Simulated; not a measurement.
# CuC2O6, r2SCAN: a self-consistent calculation at fixed positions

Program: an electronic-structure code (development build), plane waves with its own PAW datasets. The cell is a crystal's, with a point defect. It was generated, and needn't be a real material.

## Input

Lengths are in Å, energies in eV and positions fractional. Keys for the starting density, mixing and convergence are left out.

```yaml
crystal:
  lattice:
    - [4.666086, -0.111653, 0.093454]
    - [-2.429737, 4.030468, -0.06054]
    - [0.16501, -2.666919, 5.091134]
  atoms:
    - { symbol: Cu, position: [0.011318, 0.019808, 0.996184] }
    - { symbol: C, position: [0.239384, 0.517286, 0.766703] }
    - { symbol: C, position: [0.75195, 0.480425, 0.235877] }
    - { symbol: O, position: [0.5051, 0.473973, 0.754171] }
    - { symbol: O, position: [0.226156, 0.749753, 0.749778] }
    - { symbol: O, position: [0.980402, 0.207814, 0.730702] }
    - { symbol: O, position: [0.457556, 0.49604, 0.264169] }
    - { symbol: O, position: [0.745174, 0.201278, 0.220314] }
    - { symbol: O, position: [0.052892, 0.794537, 0.274255] }
kpoints:
  mp_grid: { grid: [5, 5, 4], shift: [0.0, 0.0, 0.0] }
magnetization:
  spin_polarized: false
scf:
  occupations: { method: fermi_dirac }
  lower_state_search: "off"
hamiltonian:
  pseudopotentials: { kind: paw }
  xc: r2scan
basis:
  ecutwfc: 500
```

## Result

- Free energy: -10536.4947 eV per cell, -1170.7216 eV per atom (its zero depends on the PAW datasets)
- Energy extrapolated to zero smearing: -10536.4122 eV per cell
- Valence electrons: 63
- k-points at the start of the run: 51
- Spin: not polarised

Electrons near each atom are the smooth valence density's integral over a sphere (radii in Å: Cu 1.40, C 1.06, O 0.95). The spheres may overlap, only waves up to 11 Å⁻¹ are summed, and the values aren't ionic charges.

| Atom | Electrons |
|---|---|
| Cu 1 | 18.43 |
| C 2 | 6.47 |
| C 3 | 5.50 |
| O 4 | 5.72 |
| O 5 | 6.09 |
| O 6 | 5.95 |
| O 7 | 5.69 |
| O 8 | 5.92 |
| O 9 | 5.78 |

Long-wave Fourier components of the smooth valence density, as its integral over the cell times exp(-iG·r), in electrons:

| h k l | d, Å | Re | Im |
|---|---|---|---|
| 0 0 1 | 5.079 | 16.5 | 0.53 |
| 1 -1 0 | 3.927 | 15.4 | 1.65 |
| 0 1 -1 | 3.848 | 15.3 | -1.86 |
| 1 0 0 | 3.841 | 16.2 | -3.26 |
| 1 -1 1 | 3.672 | 4.01 | 2.17 |
| 0 1 0 | 3.514 | 5.13 | -2.58 |
| 1 0 -1 | 3.455 | 3.76 | -1.34 |
| 1 0 1 | 2.781 | 21.8 | 1.26 |
| 0 1 -2 | 2.756 | 25.5 | -0.62 |
| 1 -1 -1 | 2.741 | 20.9 | 0.13 |
| 0 0 2 | 2.539 | -12.6 | 0.36 |
| 1 -1 2 | 2.492 | 14.8 | 2.72 |
| 0 1 1 | 2.411 | 12.7 | -3.23 |
| 1 0 -2 | 2.375 | 9.79 | 0.86 |

This state isn't known to be the ground state.
